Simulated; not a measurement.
# CuEuO2, PBE +U: a self-consistent calculation at fixed positions

Program: an electronic-structure code (development build), plane waves with its own PAW datasets. The cell matches entry 9008173 of the Crystallography Open Database, at 1.049 times its volume per atom.

## Input

Lengths are in Å, energies in eV and positions fractional. Keys for the starting density, mixing and convergence are left out.

```yaml
crystal:
  lattice:
    - [1.8442873, 1.06479902, 5.78181528]
    - [-1.8442873, 1.06479902, 5.78181528]
    - [0.0, -2.12959804, 5.78181528]
  atoms:
    - { symbol: Cu, position: [0.0, 0.0, 0.0] }
    - { symbol: Eu, position: [0.5, 0.5, 0.5] }
    - { symbol: O, position: [0.108, 0.108, 0.108] }
    - { symbol: O, position: [0.892, 0.892, 0.892] }
kpoints:
  mp_grid: { grid: [6, 6, 6], shift: [0.0, 0.0, 0.0] }
magnetization:
  spin_polarized: true
scf:
  occupations: { method: cold, width: 0.0184 }
hamiltonian:
  pseudopotentials: { kind: paw }
  xc: pbe
  hubbard:
    projectors: all-electron-ortho-atomic
    sites:
      - { species: Cu, l: d, u_eff: 3.35 }
      - { species: Eu, l: f, u_eff: 2.55 }
basis:
  ecutwfc: 420
```

## Result

- Free energy: -16528.6184 eV per cell, -4132.1546 eV per atom (its zero depends on the PAW datasets)
- Energy extrapolated to zero smearing: -16528.6184 eV per cell
- Valence electrons: 48
- k-points at the start of the run: 32
- Spin: collinear
- Total spin moment of the cell: about 6.0 μB

Electrons near each atom are the smooth valence density's integral over a sphere (radii in Å: Cu 1.40, Eu 1.40, O 0.95). The spheres may overlap, only waves up to 11 Å⁻¹ are summed, and the values aren't ionic charges. The spin moments are the program's own, from other spheres that don't overlap.

| Atom | Electrons | Spin moment, μB |
|---|---|---|
| Cu 1 | 18.80 | -0.04 |
| Eu 2 | 14.71 | 5.99 |
| O 3 | 5.69 | -0.07 |
| O 4 | 5.69 | -0.07 |

Long-wave Fourier components of the smooth valence density, as its integral over the cell times exp(-iG·r), in electrons:

| h k l | d, Å | Re | Im |
|---|---|---|---|
| 1 1 1 | 5.782 | -1.63 | 0.00 |
| 0 0 1 | 3.142 | 12.1 | 0.00 |
| 0 1 0 | 3.142 | 12.1 | 0.00 |
| 1 0 0 | 3.142 | 12.1 | 0.00 |
| 0 1 1 | 2.998 | 26.0 | 0.00 |
| 1 0 1 | 2.998 | 26.0 | 0.00 |
| 1 1 0 | 2.998 | 26.0 | 0.00 |
| 2 2 2 | 2.891 | 18.4 | 0.00 |
| 1 1 2 | 2.572 | 14.4 | 0.00 |
| 1 2 1 | 2.572 | 14.4 | 0.00 |
| 2 1 1 | 2.572 | 14.4 | 0.00 |
| 1 2 2 | 2.350 | -1.81 | 0.00 |
| 2 1 2 | 2.350 | -1.81 | 0.00 |
| 2 2 1 | 2.350 | -1.81 | 0.00 |

This state isn't known to be the ground state.
